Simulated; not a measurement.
# Si2In4S8, a composed functional: a self-consistent calculation at fixed positions

Program: an electronic-structure code (development build), plane waves with its own PAW datasets. The cell is a known structure type with other elements put in, at an estimated volume, with no exact symmetry. It was generated, and needn't be a real material.

## Input

Lengths are in Å, energies in eV and positions fractional. Keys for the starting density, mixing and convergence are left out.

```yaml
crystal:
  lattice:
    - [0.01614951, 5.36439394, 5.20949456]
    - [5.34061247, 0.02898559, 5.19665848]
    - [5.36684488, 5.37779129, 0.00275317]
  atoms:
    - { symbol: Si, position: [0.994609, 0.995637, 0.999834] }
    - { symbol: Si, position: [0.245398, 0.242551, 0.265949] }
    - { symbol: In, position: [0.621609, 0.61995, 0.634491] }
    - { symbol: In, position: [0.116805, 0.636252, 0.618531] }
    - { symbol: In, position: [0.627436, 0.632811, 0.12499] }
    - { symbol: In, position: [0.625534, 0.124728, 0.618726] }
    - { symbol: S, position: [0.396597, 0.392625, 0.37967] }
    - { symbol: S, position: [0.411827, 0.877261, 0.846998] }
    - { symbol: S, position: [0.369052, 0.396274, 0.835277] }
    - { symbol: S, position: [0.868623, 0.412503, 0.871069] }
    - { symbol: S, position: [0.844912, 0.389926, 0.382486] }
    - { symbol: S, position: [0.848961, 0.871439, 0.859926] }
    - { symbol: S, position: [0.390538, 0.828075, 0.390098] }
    - { symbol: S, position: [0.851937, 0.865177, 0.417615] }
kpoints:
  mp_grid: { grid: [3, 3, 3], shift: [0.0, 0.5, 0.5] }
magnetization:
  spin_polarized: false
scf:
  occupations: { method: fermi_dirac, width: 0.1367 }
  lower_state_search: "off"
hamiltonian:
  pseudopotentials: { kind: paw }
  xc: { exchange: r2scan, correlation: pbesol }
basis:
  ecutwfc: 500
```

## Result

- Free energy: -31039.1542 eV per cell, -2217.0824 eV per atom (its zero depends on the PAW datasets)
- Energy extrapolated to zero smearing: -31039.0981 eV per cell
- Valence electrons: 108
- k-points at the start of the run: 14
- Spin: not polarised

Electrons near each atom are the smooth valence density's integral over a sphere (radii in Å: Si 1.40, In 1.40, S 1.32). The spheres may overlap, only waves up to 11 Å⁻¹ are summed, and the values aren't ionic charges.

| Atom | Electrons |
|---|---|
| Si 1 | 2.86 |
| Si 2 | 2.87 |
| In 3 | 11.53 |
| In 4 | 11.60 |
| In 5 | 11.61 |
| In 6 | 11.63 |
| S 7 | 5.50 |
| S 8 | 5.51 |
| S 9 | 5.46 |
| S 10 | 5.49 |
| S 11 | 5.49 |
| S 12 | 5.55 |
| S 13 | 5.54 |
| S 14 | 5.53 |

Long-wave Fourier components of the smooth valence density, as its integral over the cell times exp(-iG·r), in electrons:

| h k l | d, Å | Re | Im |
|---|---|---|---|
| 1 1 1 | 6.138 | -16.8 | -16.7 |
| 0 0 1 | 6.133 | -16.7 | 16.0 |
| 1 0 0 | 6.114 | -15.8 | 16.6 |
| 0 1 0 | 6.094 | -15.2 | 16.8 |
| 1 0 1 | 5.356 | 0.50 | 0.18 |
| 0 1 1 | 5.346 | -0.99 | 0.33 |
| 1 1 0 | 5.202 | -0.82 | 0.04 |
| 1 1 2 | 3.799 | 4.09 | 1.70 |
| 1 -1 0 | 3.769 | 3.82 | 0.64 |
| 2 1 1 | 3.737 | 4.01 | -0.38 |
| 1 0 -1 | 3.732 | 3.89 | 0.43 |
| 0 1 -1 | 3.726 | 3.85 | -0.79 |
| 1 2 1 | 3.724 | 4.11 | -1.90 |
| 2 1 2 | 3.230 | 11.8 | -13.0 |

This state isn't known to be the ground state.
